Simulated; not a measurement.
# BaB2O5Cu, r2SCAN: a self-consistent calculation at fixed positions

Program: an electronic-structure code (development build), plane waves with its own PAW datasets. The cell matches entry 1510883 of the Crystallography Open Database, at 1.000 times its volume per atom.

## Input

Lengths are in Å, energies in eV and positions fractional. Keys for the starting density, mixing and convergence are left out.

```yaml
crystal:
  lattice:
    - [3.242041, 4.581852, 0.0]
    - [3.242041, -4.581852, 0.0]
    - [0.42467, 0.0, -3.947662]
  atoms:
    - { symbol: Ba, position: [0.0, 0.0, 0.0] }
    - { symbol: B, position: [0.4879, 0.8705, 0.6] }
    - { symbol: B, position: [0.1295, 0.5121, 0.4] }
    - { symbol: O, position: [0.238, 0.762, 0.5] }
    - { symbol: O, position: [0.5411, 0.0853, 0.757] }
    - { symbol: O, position: [0.9147, 0.4589, 0.243] }
    - { symbol: O, position: [0.6666, 0.7608, 0.535] }
    - { symbol: O, position: [0.2392, 0.3334, 0.465] }
    - { symbol: Cu, position: [0.5898, 0.4102, 0.5] }
kpoints:
  mp_grid: { grid: [4, 4, 5], shift: [0.5, 0.5, 0.5] }
magnetization:
  spin_polarized: true
  magnetic_field: -12.89
scf:
  occupations: { method: fermi_dirac }
hamiltonian:
  pseudopotentials: { kind: paw }
  xc: r2scan
basis:
  ecutwfc: 500
```

## Result

- Free energy: -15760.3530 eV per cell, -1751.1503 eV per atom (its zero depends on the PAW datasets)
- Energy extrapolated to zero smearing: -15760.3529 eV per cell
- Valence electrons: 65
- k-points at the start of the run: 26
- Spin: collinear
- Total spin moment of the cell: about -1.0 μB

Electrons near each atom are the smooth valence density's integral over a sphere (radii in Å: Ba 1.40, B 1.15, O 0.95, Cu 1.40). The spheres may overlap, only waves up to 11 Å⁻¹ are summed, and the values aren't ionic charges. The spin moments are the program's own, from other spheres that don't overlap.

| Atom | Electrons | Spin moment, μB |
|---|---|---|
| Ba 1 | 7.34 | 0.00 |
| B 2 | 5.37 | 0.00 |
| B 3 | 5.37 | 0.00 |
| O 4 | 6.02 | 0.00 |
| O 5 | 5.90 | -0.05 |
| O 6 | 5.90 | -0.05 |
| O 7 | 5.93 | -0.07 |
| O 8 | 5.93 | -0.07 |
| Cu 9 | 19.10 | -0.67 |

Long-wave Fourier components of the smooth valence density, as its integral over the cell times exp(-iG·r), in electrons:

| h k l | d, Å | Re | Im |
|---|---|---|---|
| 0 1 0 | 5.273 | -10.9 | -5.51 |
| 1 0 0 | 5.273 | -10.9 | 5.51 |
| 1 -1 0 | 4.582 | 3.50 | -10.2 |
| 0 0 1 | 3.948 | -28.3 | 0.00 |
| 0 1 1 | 3.302 | 17.5 | 12.3 |
| 1 0 1 | 3.302 | 17.5 | -12.3 |
| 1 1 0 | 3.223 | 6.65 | 0.00 |
| 0 1 -1 | 3.035 | 18.8 | -8.52 |
| 1 0 -1 | 3.035 | 18.8 | 8.52 |
| 1 -1 1 | 2.991 | -4.72 | 7.33 |
| 1 -1 -1 | 2.991 | -4.72 | 7.33 |
| 1 -2 0 | 2.760 | 4.44 | 13.8 |
| 2 -1 0 | 2.760 | 4.44 | 13.8 |
| 1 1 1 | 2.639 | -11.5 | 0.00 |

This state isn't known to be the ground state.
